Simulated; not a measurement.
# Ti4P8Cu4, PBE: a self-consistent calculation at fixed positions

Program: an electronic-structure code (development build), plane waves with its own PAW datasets. The cell is a known structure type with other elements put in, then strained and with its atoms displaced. It was generated, and needn't be a real material.

## Input

Lengths are in Å, energies in eV and positions fractional. Keys for the starting density, mixing and convergence are left out.

```yaml
crystal:
  lattice:
    - [3.465379, -0.042613, -0.006569]
    - [-0.219384, 17.963404, -0.23011]
    - [-0.011987, -0.044522, 3.539287]
  atoms:
    - { symbol: Ti, position: [0.218177, 0.121498, 0.739226] }
    - { symbol: Ti, position: [0.253367, 0.613514, 0.738072] }
    - { symbol: Ti, position: [0.777459, 0.879906, 0.244597] }
    - { symbol: Ti, position: [0.749277, 0.384189, 0.247077] }
    - { symbol: P, position: [0.275717, 0.998464, 0.260811] }
    - { symbol: P, position: [0.186549, 0.501754, 0.251666] }
    - { symbol: P, position: [0.716216, 0.002059, 0.76666] }
    - { symbol: P, position: [0.793236, 0.500491, 0.740876] }
    - { symbol: Cu, position: [0.23924, 0.249011, 0.243216] }
    - { symbol: Cu, position: [0.270403, 0.747615, 0.247798] }
    - { symbol: Cu, position: [0.761765, 0.751977, 0.762651] }
    - { symbol: Cu, position: [0.707483, 0.248655, 0.758774] }
    - { symbol: P, position: [0.221675, 0.32979, 0.745136] }
    - { symbol: P, position: [0.257756, 0.82649, 0.719146] }
    - { symbol: P, position: [0.776647, 0.666449, 0.256344] }
    - { symbol: P, position: [0.727974, 0.163718, 0.247419] }
kpoints:
  mp_grid: { grid: [5, 1, 5], shift: [0.5, 0.0, 0.5] }
magnetization:
  spin_polarized: false
scf:
  occupations: { method: fermi_dirac }
  lower_state_search: "off"
hamiltonian:
  pseudopotentials: { kind: paw }
  xc: pbe
basis:
  ecutwfc: 420
```

## Result

- Free energy: -42552.4918 eV per cell, -2659.5307 eV per atom (its zero depends on the PAW datasets)
- Energy extrapolated to zero smearing: -42552.3521 eV per cell
- Valence electrons: 164
- k-points at the start of the run: 13
- Spin: not polarised

Electrons near each atom are the smooth valence density's integral over a sphere (radii in Å: Ti 1.40, P 1.39, Cu 1.40). The spheres may overlap, only waves up to 11 Å⁻¹ are summed, and the values aren't ionic charges.

| Atom | Electrons |
|---|---|
| Ti 1 | 10.90 |
| Ti 2 | 10.92 |
| Ti 3 | 10.82 |
| Ti 4 | 10.86 |
| P 5 | 4.68 |
| P 6 | 4.86 |
| P 7 | 4.68 |
| P 8 | 4.86 |
| Cu 9 | 19.33 |
| Cu 10 | 19.44 |
| Cu 11 | 19.43 |
| Cu 12 | 19.34 |
| P 13 | 5.02 |
| P 14 | 5.21 |
| P 15 | 4.99 |
| P 16 | 5.01 |

Long-wave Fourier components of the smooth valence density, as its integral over the cell times exp(-iG·r), in electrons:

| h k l | d, Å | Re | Im |
|---|---|---|---|
| 0 1 0 | 17.955 | -0.40 | -0.06 |
| 0 2 0 | 8.977 | -60.7 | -1.15 |
| 0 3 0 | 5.985 | -2.53 | 0.14 |
| 0 4 0 | 4.489 | 36.7 | 0.22 |
| 0 5 0 | 3.591 | 2.65 | 1.17 |
| 0 0 1 | 3.538 | 1.52 | -0.13 |
| 0 1 -1 | 3.489 | -0.29 | -0.72 |
| 1 0 0 | 3.465 | 0.00 | -0.36 |
| 0 1 1 | 3.455 | 0.90 | -0.23 |
| 1 -1 0 | 3.417 | 0.17 | -1.57 |
| 1 1 0 | 3.386 | -1.29 | 2.65 |
| 0 2 -1 | 3.321 | -25.8 | 1.33 |
| 0 2 1 | 3.264 | 20.2 | 1.01 |
| 1 -2 0 | 3.259 | 28.4 | 0.47 |

This state isn't known to be the ground state.
